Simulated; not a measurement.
# Se4Ge4Pt4, a composed functional: a self-consistent calculation at fixed positions

Program: an electronic-structure code (development build), plane waves with its own PAW datasets. The cell is a crystal's, with a point defect. It was generated, and needn't be a real material.

## Input

Lengths are in Å, energies in eV and positions fractional. Keys for the starting density, mixing and convergence are left out.

```yaml
crystal:
  lattice:
    - [5.989394, 0.001036, -0.010776]
    - [0.001046, 6.086941, 0.035565]
    - [-0.010735, 0.035097, 5.975115]
  atoms:
    - { symbol: Se, position: [0.366348, 0.16025, 0.680929] }
    - { symbol: Ge, position: [0.630677, 0.869635, 0.122395] }
    - { symbol: Ge, position: [0.140041, 0.14606, 0.110689] }
    - { symbol: Ge, position: [0.9027, 0.882004, 0.57107] }
    - { symbol: Pt, position: [0.995389, 0.783753, 0.029367] }
    - { symbol: Pt, position: [0.998607, 0.258018, 0.519888] }
    - { symbol: Pt, position: [0.491923, 0.729508, 0.476795] }
    - { symbol: Pt, position: [0.472294, 0.280315, 0.988215] }
    - { symbol: Se, position: [0.640694, 0.364067, 0.393956] }
    - { symbol: Ge, position: [0.414575, 0.622457, 0.93139] }
    - { symbol: Se, position: [0.870447, 0.384268, 0.882691] }
    - { symbol: Se, position: [0.11452, 0.623178, 0.400971] }
kpoints:
  mp_grid: { grid: [3, 3, 3], shift: [0.0, 0.0, 0.5] }
magnetization:
  spin_polarized: false
scf:
  occupations: { method: fermi_dirac }
  lower_state_search: "off"
hamiltonian:
  pseudopotentials: { kind: paw }
  xc: { exchange: r2scan, correlation: pbe }
basis:
  ecutwfc: 500
```

## Result

- Free energy: -89259.0186 eV per cell, -7438.2516 eV per atom (its zero depends on the PAW datasets)
- Energy extrapolated to zero smearing: -89258.9529 eV per cell
- Valence electrons: 192
- k-points at the start of the run: 14
- Spin: not polarised

Electrons near each atom are the smooth valence density's integral over a sphere (radii in Å: Se 1.40, Ge 1.40, Pt 1.40). The spheres may overlap, only waves up to 11 Å⁻¹ are summed, and the values aren't ionic charges.

| Atom | Electrons |
|---|---|
| Se 1 | 15.64 |
| Ge 2 | 13.34 |
| Ge 3 | 13.24 |
| Ge 4 | 13.11 |
| Pt 5 | 17.13 |
| Pt 6 | 17.39 |
| Pt 7 | 17.11 |
| Pt 8 | 17.84 |
| Se 9 | 15.26 |
| Ge 10 | 13.47 |
| Se 11 | 15.27 |
| Se 12 | 15.50 |

Long-wave Fourier components of the smooth valence density, as the integral over the cell of the density times exp(-iG·r), in electrons:

| h k l | d, Å | Re | Im |
|---|---|---|---|
| 0 1 0 | 6.087 | -8.71 | -6.01 |
| 1 0 0 | 5.989 | 1.14 | -1.21 |
| 0 0 1 | 5.975 | 0.44 | -2.70 |
| 0 1 1 | 4.289 | 18.3 | -1.97 |
| 1 1 0 | 4.270 | 3.04 | -0.88 |
| 1 -1 0 | 4.268 | 10.5 | -4.39 |
| 0 1 -1 | 4.239 | -12.7 | -2.45 |
| 1 0 -1 | 4.238 | -11.9 | -1.64 |
| 1 0 1 | 4.222 | -4.86 | -4.78 |
| 1 -1 -1 | 3.491 | 3.52 | -16.5 |
| 1 1 1 | 3.483 | -1.23 | 5.81 |
| 1 1 -1 | 3.465 | -9.19 | 14.4 |
| 1 -1 1 | 3.455 | 16.0 | -14.3 |
| 0 2 0 | 3.043 | -48.5 | 8.14 |

This state isn't known to be the ground state.
